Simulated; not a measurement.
# Ba2FeMoO6, a composed functional +U: a self-consistent calculation at fixed positions

Program: an electronic-structure code (development build), plane waves with its own PAW datasets. The cell is strained, with displaced atoms. It was generated, and needn't be a real material.

## Input

Lengths are in Å, energies in eV and positions fractional. Keys for the starting density, mixing and convergence are left out.

```yaml
crystal:
  lattice:
    - [0.122886, 4.077186, 3.99584]
    - [3.964982, 0.134537, 3.984189]
    - [4.218175, 4.318728, -0.118656]
  atoms:
    - { symbol: Ba, position: [0.266597, 0.230033, 0.263626] }
    - { symbol: Ba, position: [0.755327, 0.744446, 0.750792] }
    - { symbol: Fe, position: [0.529497, 0.510301, 0.499454] }
    - { symbol: Mo, position: [0.976024, 0.025328, 0.987415] }
    - { symbol: O, position: [0.781055, 0.225334, 0.24578] }
    - { symbol: O, position: [0.221268, 0.765329, 0.262963] }
    - { symbol: O, position: [0.204988, 0.745911, 0.773473] }
    - { symbol: O, position: [0.756906, 0.228397, 0.741277] }
    - { symbol: O, position: [0.266907, 0.252891, 0.743087] }
    - { symbol: O, position: [0.757578, 0.772312, 0.239336] }
kpoints:
  mp_grid: { grid: [4, 4, 4], shift: [0.0, 0.5, 0.0] }
magnetization:
  spin_polarized: false
scf:
  occupations: { method: fermi_dirac }
  lower_state_search: "off"
hamiltonian:
  pseudopotentials: { kind: paw }
  xc: { exchange: { b88: 0.74, pbe: 0.26 }, correlation: lyp }
  hubbard:
    projectors: all-electron-ortho-atomic
    sites:
      - { species: Fe, l: d, u: 2.1, j: 0.9 }
      - { species: Mo, l: d, u: 4.21, j: 0.57 }
basis:
  ecutwfc: 420
```

## Result

- Free energy: -24791.2320 eV per cell, -2479.1232 eV per atom (its zero depends on the PAW datasets)
- Energy extrapolated to zero smearing: -24791.2237 eV per cell
- Valence electrons: 86
- k-points at the start of the run: 32
- Spin: not polarised

Electrons near each atom are the smooth valence density's integral over a sphere (radii in Å: Ba 1.40, Fe 1.40, Mo 1.40, O 0.95). The spheres may overlap, only waves up to 11 Å⁻¹ are summed, and the values aren't ionic charges.

| Atom | Electrons |
|---|---|
| Ba 1 | 7.43 |
| Ba 2 | 7.42 |
| Fe 3 | 15.78 |
| Mo 4 | 13.23 |
| O 5 | 5.71 |
| O 6 | 5.62 |
| O 7 | 5.69 |
| O 8 | 5.73 |
| O 9 | 5.64 |
| O 10 | 5.74 |

Eigenvalues of the Hubbard occupation matrices (for one spin):

- Fe 3 3d: 0.22 0.24 0.91 0.94 0.95
- Mo 4 4d: 0.38 0.40 0.42 0.43 0.47

Long-wave Fourier components of the smooth valence density, as its integral over the cell times exp(-iG·r), in electrons:

| h k l | d, Å | Re | Im |
|---|---|---|---|
| 0 0 1 | 4.933 | -3.35 | 0.74 |
| 1 1 1 | 4.745 | -3.93 | 3.79 |
| 1 0 0 | 4.561 | -0.13 | 4.10 |
| 0 1 0 | 4.541 | -0.24 | -0.58 |
| 1 0 1 | 4.117 | 21.7 | 0.10 |
| 1 1 0 | 4.047 | 21.7 | 0.50 |
| 0 1 1 | 4.016 | 22.1 | -2.42 |
| 1 1 2 | 3.016 | 16.4 | -3.26 |
| 0 1 -1 | 2.921 | 15.8 | 0.55 |
| 1 0 -1 | 2.895 | 16.2 | -0.72 |
| 2 1 1 | 2.852 | 14.0 | -2.42 |
| 1 2 1 | 2.808 | 14.8 | -2.77 |
| 1 -1 0 | 2.752 | 15.0 | -0.07 |
| 1 0 2 | 2.564 | -3.46 | 3.76 |

This state isn't known to be the ground state.
